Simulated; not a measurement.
# F5LiCsBr, PBE: a self-consistent calculation at fixed positions

Program: an electronic-structure code (development build), plane waves with its own PAW datasets. The cell is a crystal's, with a point defect. It was generated, and needn't be a real material.

## Input

Lengths are in Å, energies in eV and positions fractional. Keys for the starting density, mixing and convergence are left out.

```yaml
crystal:
  lattice:
    - [5.220483, 0.013309, -0.028388]
    - [-0.577838, 5.185657, -0.093439]
    - [-0.620725, -0.759644, 5.320401]
  atoms:
    - { symbol: F, position: [0.074642, 0.812219, 0.702113] }
    - { symbol: F, position: [0.708586, 0.076876, 0.804227] }
    - { symbol: F, position: [0.816726, 0.70977, 0.077329] }
    - { symbol: Li, position: [0.922094, 0.191679, 0.293881] }
    - { symbol: F, position: [0.300958, 0.918133, 0.19881] }
    - { symbol: F, position: [0.191609, 0.299762, 0.921899] }
    - { symbol: Cs, position: [0.496312, 0.50424, 0.493688] }
    - { symbol: Br, position: [0.003729, 0.996209, 9.1e-05] }
kpoints:
  mp_grid: { grid: [4, 4, 4], shift: [0.5, 0.0, 0.0] }
magnetization:
  spin_polarized: false
scf:
  occupations: { method: cold, width: 0.1251 }
  lower_state_search: "off"
hamiltonian:
  pseudopotentials: { kind: paw }
  xc: pbe
basis:
  ecutwfc: 420
```

## Result

- Free energy: -12694.5073 eV per cell, -1586.8134 eV per atom (its zero depends on the PAW datasets)
- Energy extrapolated to zero smearing: -12694.5073 eV per cell
- Valence electrons: 54
- k-points at the start of the run: 32
- Spin: not polarised

Electrons near each atom are the smooth valence density's integral over a sphere (radii in Å: F 0.96, Li 1.40, Cs 1.40, Br 1.40). The spheres may overlap, only waves up to 11 Å⁻¹ are summed, and the values aren't ionic charges.

| Atom | Electrons |
|---|---|
| F 1 | 6.76 |
| F 2 | 6.68 |
| F 3 | 6.71 |
| Li 4 | 3.27 |
| F 5 | 6.68 |
| F 6 | 6.68 |
| Cs 7 | 6.68 |
| Br 8 | 7.47 |

Long-wave Fourier components of the smooth valence density, as its integral over the cell times exp(-iG·r), in electrons:

| h k l | d, Å | Re | Im |
|---|---|---|---|
| 0 0 1 | 5.302 | 12.2 | 3.86 |
| 1 0 0 | 5.140 | 8.03 | -2.30 |
| 0 1 0 | 5.122 | 10.0 | 4.58 |
| 0 1 -1 | 4.018 | 4.39 | -2.80 |
| 1 0 -1 | 3.975 | 11.5 | -3.22 |
| 1 -1 0 | 3.885 | 8.35 | -3.69 |
| 1 0 1 | 3.459 | 5.85 | 4.31 |
| 0 1 1 | 3.421 | 10.1 | 0.15 |
| 1 1 0 | 3.416 | 3.79 | 3.18 |
| 1 1 -1 | 3.173 | 3.35 | -2.81 |
| 1 -1 1 | 3.159 | 1.35 | 1.17 |
| 1 -1 -1 | 3.109 | 8.15 | 1.48 |
| 0 0 2 | 2.651 | -3.90 | -1.86 |
| 1 1 1 | 2.643 | -23.0 | 2.10 |

This state isn't known to be the ground state.
